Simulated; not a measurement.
# Fe4Sb4S4, r2SCAN: a self-consistent calculation at fixed positions

Program: an electronic-structure code (development build), plane waves with its own PAW datasets. The cell matches entry 9000017 of the Crystallography Open Database, at 1.014 times its volume per atom.

## Input

Lengths are in Å, energies in eV and positions fractional. Keys for the starting density, mixing and convergence are left out.

```yaml
crystal:
  lattice:
    - [6.048256, 0.0, 0.0]
    - [0.0, 5.95783357, 0.0]
    - [2.2784343, 0.0, 5.60269445]
  atoms:
    - { symbol: Fe, position: [0.7, 0.015, 0.3] }
    - { symbol: Fe, position: [0.3, 0.515, 0.2] }
    - { symbol: Fe, position: [0.3, 0.985, 0.7] }
    - { symbol: Fe, position: [0.7, 0.485, 0.8] }
    - { symbol: Sb, position: [0.149, 0.131, 0.132] }
    - { symbol: Sb, position: [0.851, 0.631, 0.368] }
    - { symbol: Sb, position: [0.851, 0.869, 0.868] }
    - { symbol: Sb, position: [0.149, 0.369, 0.632] }
    - { symbol: S, position: [0.644, 0.145, 0.667] }
    - { symbol: S, position: [0.356, 0.645, 0.833] }
    - { symbol: S, position: [0.356, 0.855, 0.333] }
    - { symbol: S, position: [0.644, 0.355, 0.167] }
kpoints:
  mp_grid: { grid: [3, 3, 3], shift: [0.5, 0.0, 0.5] }
magnetization:
  spin_polarized: false
scf:
  occupations: { method: fermi_dirac, width: 0.0512 }
  lower_state_search: "off"
hamiltonian:
  pseudopotentials: { kind: paw }
  xc: r2scan
basis:
  ecutwfc: 500
```

## Result

- Free energy: -47566.2569 eV per cell, -3963.8547 eV per atom (its zero depends on the PAW datasets)
- Energy extrapolated to zero smearing: -47566.2568 eV per cell
- Valence electrons: 148
- k-points at the start of the run: 10
- Spin: not polarised

Electrons near each atom are the smooth valence density's integral over a sphere (radii in Å: Fe 1.40, Sb 1.40, S 1.32). The spheres may overlap, only waves up to 11 Å⁻¹ are summed, and the values aren't ionic charges.

| Atom | Electrons |
|---|---|
| Fe 1 | 16.31 |
| Fe 2 | 16.31 |
| Fe 3 | 16.31 |
| Fe 4 | 16.31 |
| Sb 5 | 13.19 |
| Sb 6 | 13.19 |
| Sb 7 | 13.19 |
| Sb 8 | 13.19 |
| S 9 | 5.55 |
| S 10 | 5.55 |
| S 11 | 5.55 |
| S 12 | 5.55 |

Long-wave Fourier components of the smooth valence density, as its integral over the cell times exp(-iG·r), in electrons:

| h k l | d, Å | Re | Im |
|---|---|---|---|
| 1 0 0 | 5.603 | 0.30 | 0.00 |
| 0 1 1 | 4.082 | -0.80 | 0.00 |
| 0 1 -1 | 4.082 | -0.80 | 0.00 |
| 1 1 0 | 4.082 | -11.7 | 0.00 |
| 1 -1 0 | 4.082 | 11.7 | 0.00 |
| 1 1 1 | 3.838 | 42.8 | 0.00 |
| 1 -1 1 | 3.838 | 42.8 | 0.00 |
| 1 0 2 | 2.998 | -34.2 | 0.00 |
| 0 2 0 | 2.979 | 39.9 | 0.00 |
| 1 1 -1 | 2.938 | -7.22 | 0.00 |
| 1 -1 -1 | 2.938 | -7.22 | 0.00 |
| 0 0 2 | 2.801 | -43.4 | 0.00 |
| 2 0 0 | 2.801 | -48.0 | 0.00 |
| 1 1 2 | 2.678 | -15.1 | 0.00 |

This state isn't known to be the ground state.
